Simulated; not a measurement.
# Fe2Cr4O8, r2SCAN: a self-consistent calculation at fixed positions

Program: an electronic-structure code (development build), plane waves with its own PAW datasets. The cell matches entry 9007325 of the Crystallography Open Database, at 0.972 times its volume per atom.

## Input

Lengths are in Å, energies in eV and positions fractional. Keys for the starting density, mixing and convergence are left out.

```yaml
crystal:
  lattice:
    - [0.0, 4.14886864, 4.14886864]
    - [4.14886864, 0.0, 4.14886864]
    - [4.14886864, 4.14886864, 0.0]
  atoms:
    - { symbol: Fe, position: [0.125, 0.125, 0.125] }
    - { symbol: Fe, position: [0.875, 0.875, 0.875] }
    - { symbol: Cr, position: [0.5, 0.5, 0.5] }
    - { symbol: Cr, position: [0.0, 0.5, 0.5] }
    - { symbol: Cr, position: [0.5, 0.5, 0.0] }
    - { symbol: Cr, position: [0.5, 0.0, 0.5] }
    - { symbol: O, position: [0.26265, 0.26265, 0.26265] }
    - { symbol: O, position: [0.28795, 0.73735, 0.73735] }
    - { symbol: O, position: [0.26265, 0.26265, 0.71205] }
    - { symbol: O, position: [0.73735, 0.28795, 0.73735] }
    - { symbol: O, position: [0.71205, 0.26265, 0.26265] }
    - { symbol: O, position: [0.73735, 0.73735, 0.73735] }
    - { symbol: O, position: [0.26265, 0.71205, 0.26265] }
    - { symbol: O, position: [0.73735, 0.73735, 0.28795] }
kpoints:
  mp_grid: { grid: [4, 4, 4], shift: [0.0, 0.0, 0.0] }
magnetization:
  spin_polarized: false
scf:
  occupations: { method: fermi_dirac }
  lower_state_search: "off"
hamiltonian:
  pseudopotentials: { kind: paw }
  xc: r2scan
basis:
  ecutwfc: 500
```

## Result

- Free energy: -27048.0672 eV per cell, -1932.0048 eV per atom (its zero depends on the PAW datasets)
- Energy extrapolated to zero smearing: -27047.7282 eV per cell
- Valence electrons: 136
- k-points at the start of the run: 8
- Spin: not polarised

Electrons near each atom are the smooth valence density's integral over a sphere (radii in Å: Fe 1.40, Cr 1.40, O 0.95). The spheres may overlap, only waves up to 11 Å⁻¹ are summed, and the values aren't ionic charges.

| Atom | Electrons |
|---|---|
| Fe 1 | 15.81 |
| Fe 2 | 15.81 |
| Cr 3 | 14.25 |
| Cr 4 | 14.25 |
| Cr 5 | 14.25 |
| Cr 6 | 14.25 |
| O 7 | 5.77 |
| O 8 | 5.77 |
| O 9 | 5.77 |
| O 10 | 5.77 |
| O 11 | 5.77 |
| O 12 | 5.77 |
| O 13 | 5.77 |
| O 14 | 5.77 |

Long-wave Fourier components of the smooth valence density, as its integral over the cell times exp(-iG·r), in electrons:

| h k l | d, Å | Re | Im |
|---|---|---|---|
| 0 0 1 | 4.791 | -8.92 | 0.00 |
| 0 1 0 | 4.791 | -8.92 | 0.00 |
| 1 0 0 | 4.791 | -8.92 | 0.00 |
| 1 1 1 | 4.791 | 8.92 | 0.00 |
| 0 1 -1 | 2.934 | 23.3 | 0.00 |
| 1 0 -1 | 2.934 | 23.3 | 0.00 |
| 1 1 2 | 2.934 | -23.3 | 0.00 |
| 1 2 1 | 2.934 | -23.3 | 0.00 |
| 1 -1 0 | 2.934 | 23.3 | 0.00 |
| 2 1 1 | 2.934 | -23.3 | 0.00 |
| 0 1 2 | 2.502 | -29.5 | 0.00 |
| 0 2 1 | 2.502 | -29.5 | 0.00 |
| 1 0 2 | 2.502 | -29.5 | 0.00 |
| 1 1 -1 | 2.502 | 29.5 | 0.00 |

This state isn't known to be the ground state.
